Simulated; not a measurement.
# Hg2I4, a composed functional: a self-consistent calculation at fixed positions

Program: an electronic-structure code (development build), plane waves with its own PAW datasets. The cell matches entry 9014655 of the Crystallography Open Database, at 1.038 times its volume per atom.

## Input

Lengths are in Å, energies in eV and positions fractional. Keys for the starting density, mixing and convergence are left out.

```yaml
crystal:
  lattice:
    - [4.42535983, 0.0, 0.0]
    - [0.0, 4.42535983, 0.0]
    - [0.0, 0.0, 12.59455382]
  atoms:
    - { symbol: Hg, position: [0.25, 0.75, 0.25] }
    - { symbol: Hg, position: [0.75, 0.25, 0.75] }
    - { symbol: I, position: [0.25, 0.25, 0.3898] }
    - { symbol: I, position: [0.25, 0.25, 0.8898] }
    - { symbol: I, position: [0.75, 0.75, 0.6102] }
    - { symbol: I, position: [0.75, 0.75, 0.1102] }
kpoints:
  mp_grid: { grid: [4, 4, 2], shift: [0.5, 0.5, 0.5] }
magnetization:
  spin_polarized: false
scf:
  occupations: { method: fermi_dirac }
  lower_state_search: "off"
hamiltonian:
  pseudopotentials: { kind: paw }
  xc: { exchange: slater, correlation: pbe }
basis:
  ecutwfc: 420
```

## Result

- Free energy: -56037.2952 eV per cell, -9339.5492 eV per atom (its zero depends on the PAW datasets)
- Energy extrapolated to zero smearing: -56037.2952 eV per cell
- Valence electrons: 108
- k-points at the start of the run: 3
- Spin: not polarised

Electrons near each atom are the smooth valence density's integral over a sphere (radii in Å: Hg 1.40, I 1.40). The spheres may overlap, only waves up to 11 Å⁻¹ are summed, and the values aren't ionic charges.

| Atom | Electrons |
|---|---|
| Hg 1 | 18.53 |
| Hg 2 | 18.53 |
| I 3 | 15.00 |
| I 4 | 15.00 |
| I 5 | 15.00 |
| I 6 | 15.00 |

Long-wave Fourier components of the smooth valence density, as its integral over the cell times exp(-iG·r), in electrons:

| h k l | d, Å | Re | Im |
|---|---|---|---|
| 0 0 2 | 6.297 | -24.4 | 0.00 |
| 0 1 1 | 4.175 | 30.6 | 0.00 |
| 0 1 -1 | 4.175 | -30.6 | 0.00 |
| 1 0 1 | 4.175 | -30.6 | 0.00 |
| 1 0 -1 | 4.175 | 30.6 | 0.00 |
| 0 1 2 | 3.621 | 45.6 | 0.00 |
| 0 1 -2 | 3.621 | -45.6 | 0.00 |
| 1 0 2 | 3.621 | 45.6 | 0.00 |
| 1 0 -2 | 3.621 | -45.6 | 0.00 |
| 0 0 4 | 3.149 | -13.3 | 0.00 |
| 1 1 0 | 3.129 | -15.8 | 0.00 |
| 1 -1 0 | 3.129 | 15.8 | 0.00 |
| 0 1 3 | 3.046 | -25.3 | 0.00 |
| 0 1 -3 | 3.046 | 25.3 | 0.00 |

This state isn't known to be the ground state.
